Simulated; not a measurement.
# Mn2S4K4, r2SCAN: a self-consistent calculation at fixed positions

Program: an electronic-structure code (development build), plane waves with its own PAW datasets. The cell is strained, with displaced atoms. It was generated, and needn't be a real material.

## Input

Lengths are in Å, energies in eV and positions fractional. Keys for the starting density, mixing and convergence are left out.

```yaml
crystal:
  lattice:
    - [-0.060104, -0.014428, 6.025815]
    - [6.83671, -0.013405, -0.067428]
    - [3.43619, 6.251164, -3.061374]
  atoms:
    - { symbol: Mn, position: [0.254376, 0.979466, 0.01335] }
    - { symbol: Mn, position: [0.754827, 0.025712, 0.005902] }
    - { symbol: S, position: [0.893774, 0.292698, 0.787147] }
    - { symbol: S, position: [0.102258, 0.6922, 0.212558] }
    - { symbol: S, position: [0.602489, 0.08091, 0.214969] }
    - { symbol: S, position: [0.378084, 0.93479, 0.7812] }
    - { symbol: K, position: [0.140369, 0.19547, 0.286821] }
    - { symbol: K, position: [0.834914, 0.809156, 0.702678] }
    - { symbol: K, position: [0.354356, 0.49386, 0.718203] }
    - { symbol: K, position: [0.671873, 0.497204, 0.309753] }
kpoints:
  mp_grid: { grid: [4, 3, 3], shift: [0.5, 0.0, 0.0] }
magnetization:
  spin_polarized: false
scf:
  occupations: { method: fermi_dirac, width: 0.0592 }
  lower_state_search: "off"
hamiltonian:
  pseudopotentials: { kind: paw }
  xc: r2scan
basis:
  ecutwfc: 500
```

## Result

- Free energy: -17607.7340 eV per cell, -1760.7734 eV per atom (its zero depends on the PAW datasets)
- Energy extrapolated to zero smearing: -17607.6499 eV per cell
- Valence electrons: 90
- k-points at the start of the run: 18
- Spin: not polarised

Electrons near each atom are the smooth valence density's integral over a sphere (radii in Å: Mn 1.40, S 1.32, K 1.40). The spheres may overlap, only waves up to 11 Å⁻¹ are summed, and the values aren't ionic charges.

| Atom | Electrons |
|---|---|
| Mn 1 | 14.46 |
| Mn 2 | 14.43 |
| S 3 | 5.37 |
| S 4 | 5.34 |
| S 5 | 5.39 |
| S 6 | 5.34 |
| K 7 | 7.87 |
| K 8 | 7.85 |
| K 9 | 7.85 |
| K 10 | 7.86 |

Long-wave Fourier components of the smooth valence density, as its integral over the cell times exp(-iG·r), in electrons:

| h k l | d, Å | Re | Im |
|---|---|---|---|
| 0 0 1 | 6.251 | 23.5 | -1.36 |
| 0 1 0 | 6.008 | 22.9 | -1.53 |
| 0 1 1 | 5.987 | 22.3 | -2.05 |
| 1 0 -1 | 5.438 | 0.37 | 0.14 |
| 1 0 0 | 5.417 | 0.83 | 0.90 |
| 1 -1 -1 | 4.565 | -1.74 | -1.18 |
| 1 1 0 | 4.476 | 2.68 | -0.90 |
| 1 -1 -2 | 3.688 | -8.65 | -0.91 |
| 1 -1 0 | 3.685 | 1.73 | -0.17 |
| 1 1 -1 | 3.650 | 9.82 | 0.30 |
| 1 1 1 | 3.628 | -3.15 | 1.11 |
| 0 1 -1 | 3.564 | 32.2 | 0.33 |
| 0 1 2 | 3.552 | 31.7 | -4.04 |
| 1 0 -2 | 3.435 | 1.10 | 1.02 |

This state isn't known to be the ground state.
